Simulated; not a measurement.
# Pr2Ta4, PBE: a self-consistent calculation at fixed positions

Program: an electronic-structure code (development build), plane waves with its own PAW datasets. The cell is disordered. It was generated, and needn't be a real material.

## Input

Lengths are in Å, energies in eV and positions fractional. Keys for the starting density, mixing and convergence are left out.

```yaml
crystal:
  lattice:
    - [5.716971, 0.814765, 0.838635]
    - [0.075011, 4.651129, -0.571701]
    - [0.35698, 0.907542, 5.166422]
  atoms:
    - { symbol: Pr, position: [0.520191, 0.156467, 0.471205] }
    - { symbol: Pr, position: [0.169561, 0.200991, 0.033483] }
    - { symbol: Ta, position: [0.976611, 0.215826, 0.581231] }
    - { symbol: Ta, position: [0.770756, 0.738701, 0.774096] }
    - { symbol: Ta, position: [0.400945, 0.660728, 0.17425] }
    - { symbol: Ta, position: [0.253006, 0.69832, 0.703156] }
kpoints:
  mp_grid: { grid: [3, 4, 4], shift: [0.5, 0.0, 0.0] }
magnetization:
  spin_polarized: false
scf:
  occupations: { method: fermi_dirac }
  lower_state_search: "off"
hamiltonian:
  pseudopotentials: { kind: paw }
  xc: pbe
basis:
  ecutwfc: 420
```

## Result

- Free energy: -53591.2315 eV per cell, -8931.8719 eV per atom (its zero depends on the PAW datasets)
- Energy extrapolated to zero smearing: -53590.9287 eV per cell
- Valence electrons: 78
- k-points at the start of the run: 26
- Spin: not polarised

Electrons near each atom are the smooth valence density's integral over a sphere (radii in Å: Pr 1.40, Ta 1.40). The spheres may overlap, only waves up to 11 Å⁻¹ are summed, and the values aren't ionic charges.

| Atom | Electrons |
|---|---|
| Pr 1 | 10.83 |
| Pr 2 | 10.88 |
| Ta 3 | 11.45 |
| Ta 4 | 11.31 |
| Ta 5 | 11.43 |
| Ta 6 | 11.53 |

Long-wave Fourier components of the smooth valence density, as its integral over the cell times exp(-iG·r), in electrons:

| h k l | d, Å | Re | Im |
|---|---|---|---|
| 1 0 0 | 5.630 | -2.03 | -12.2 |
| 0 0 1 | 5.113 | -5.63 | 11.9 |
| 0 1 0 | 4.642 | 0.83 | 1.55 |
| 1 0 1 | 4.302 | -5.83 | 4.90 |
| 1 1 0 | 3.830 | 1.82 | -6.70 |
| 0 1 1 | 3.474 | -11.7 | 8.32 |
| 1 0 -1 | 3.418 | 6.10 | -16.7 |
| 0 1 -1 | 3.400 | 2.90 | 7.16 |
| 1 -1 0 | 3.375 | 2.50 | 12.2 |
| 1 1 1 | 3.356 | -5.41 | -9.98 |
| 1 -1 1 | 2.987 | 12.1 | 2.11 |
| 1 1 -1 | 2.840 | -1.78 | -1.52 |
| 2 0 0 | 2.815 | -1.98 | 3.77 |
| 2 0 1 | 2.743 | -8.89 | -12.1 |

This state isn't known to be the ground state.
